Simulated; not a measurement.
# W8B8, r2SCAN: a self-consistent calculation at fixed positions

Program: an electronic-structure code (development build), plane waves with its own PAW datasets. The cell is a slab in vacuum. It was generated, and needn't be a real material.

## Input

Lengths are in Å, energies in eV and positions fractional. Keys for the starting density, mixing and convergence are left out.

```yaml
crystal:
  lattice:
    - [8.734922, 0.0, 0.0]
    - [0.538572, -3.086947, 0.0]
    - [0.0, 0.0, 22.36497114]
  atoms:
    - { symbol: W, position: [0.640617, 0.174965, 0.430677] }
    - { symbol: W, position: [0.70128, 0.164517, 0.56211299] }
    - { symbol: W, position: [0.113087, 0.463834, 0.3946892] }
    - { symbol: W, position: [0.182689, 0.487316, 0.53458106] }
    - { symbol: W, position: [0.949565, 0.064049, 0.47619514] }
    - { symbol: W, position: [0.016075, 0.013035, 0.61390028] }
    - { symbol: W, position: [0.391368, 0.747663, 0.38005862] }
    - { symbol: W, position: [0.464232, 0.819654, 0.51366524] }
    - { symbol: B, position: [0.333435, 0.337399, 0.44689271] }
    - { symbol: B, position: [0.395522, 0.36452, 0.58515117] }
    - { symbol: B, position: [0.80579, 0.633194, 0.41663682] }
    - { symbol: B, position: [0.888492, 0.609936, 0.556351] }
    - { symbol: B, position: [0.240564, 0.879742, 0.45432866] }
    - { symbol: B, position: [0.310762, 0.895901, 0.59221778] }
    - { symbol: B, position: [0.786988, 0.630029, 0.49282986] }
    - { symbol: B, position: [0.841177, 0.652384, 0.61994138] }
kpoints:
  mp_grid: { grid: [2, 6, 1], shift: [0.5, 0.5, 0.0] }
magnetization:
  spin_polarized: false
scf:
  occupations: { method: gaussian, width: 0.0982 }
  lower_state_search: "off"
hamiltonian:
  pseudopotentials: { kind: paw }
  xc: r2scan
efield:
  axis: 3
  dipole_correction: true
basis:
  ecutwfc: 500
```

## Result

- Free energy: -84420.9302 eV per cell, -5276.3081 eV per atom (its zero depends on the PAW datasets)
- Energy extrapolated to zero smearing: -84420.9109 eV per cell
- Valence electrons: 136
- k-points at the start of the run: 6
- Spin: not polarised

Electrons near each atom are the smooth valence density's integral over a sphere (radii in Å: W 1.40, B 1.15). The spheres may overlap, only waves up to 11 Å⁻¹ are summed, and the values aren't ionic charges.

| Atom | Electrons |
|---|---|
| W 1 | 12.67 |
| W 2 | 12.71 |
| W 3 | 12.44 |
| W 4 | 12.86 |
| W 5 | 12.90 |
| W 6 | 12.61 |
| W 7 | 12.57 |
| W 8 | 12.79 |
| B 9 | 3.57 |
| B 10 | 3.22 |
| B 11 | 3.23 |
| B 12 | 3.88 |
| B 13 | 3.55 |
| B 14 | 3.24 |
| B 15 | 3.74 |
| B 16 | 3.44 |

Long-wave Fourier components of the smooth valence density, as its integral over the cell times exp(-iG·r), in electrons:

| h k l | d, Å | Re | Im |
|---|---|---|---|
| 0 0 1 | 22.365 | -119 | -4.58 |
| 0 0 2 | 11.182 | 75.4 | 6.10 |
| 1 0 0 | 8.605 | 6.14 | -6.08 |
| 1 0 1 | 8.031 | -11.3 | 12.8 |
| 1 0 -1 | 8.031 | 2.58 | -5.58 |
| 0 0 3 | 7.455 | -26.4 | -3.47 |
| 1 0 2 | 6.820 | 9.06 | -10.3 |
| 1 0 -2 | 6.820 | -8.89 | 14.3 |
| 1 0 3 | 5.635 | -0.48 | 0.81 |
| 1 0 -3 | 5.635 | 8.79 | -14.2 |
| 0 0 4 | 5.591 | -8.88 | -1.89 |
| 1 0 4 | 4.688 | -9.42 | 9.06 |
| 1 0 -4 | 4.688 | -2.50 | 4.81 |
| 0 0 5 | 4.473 | 21.7 | 7.31 |

This state isn't known to be the ground state.
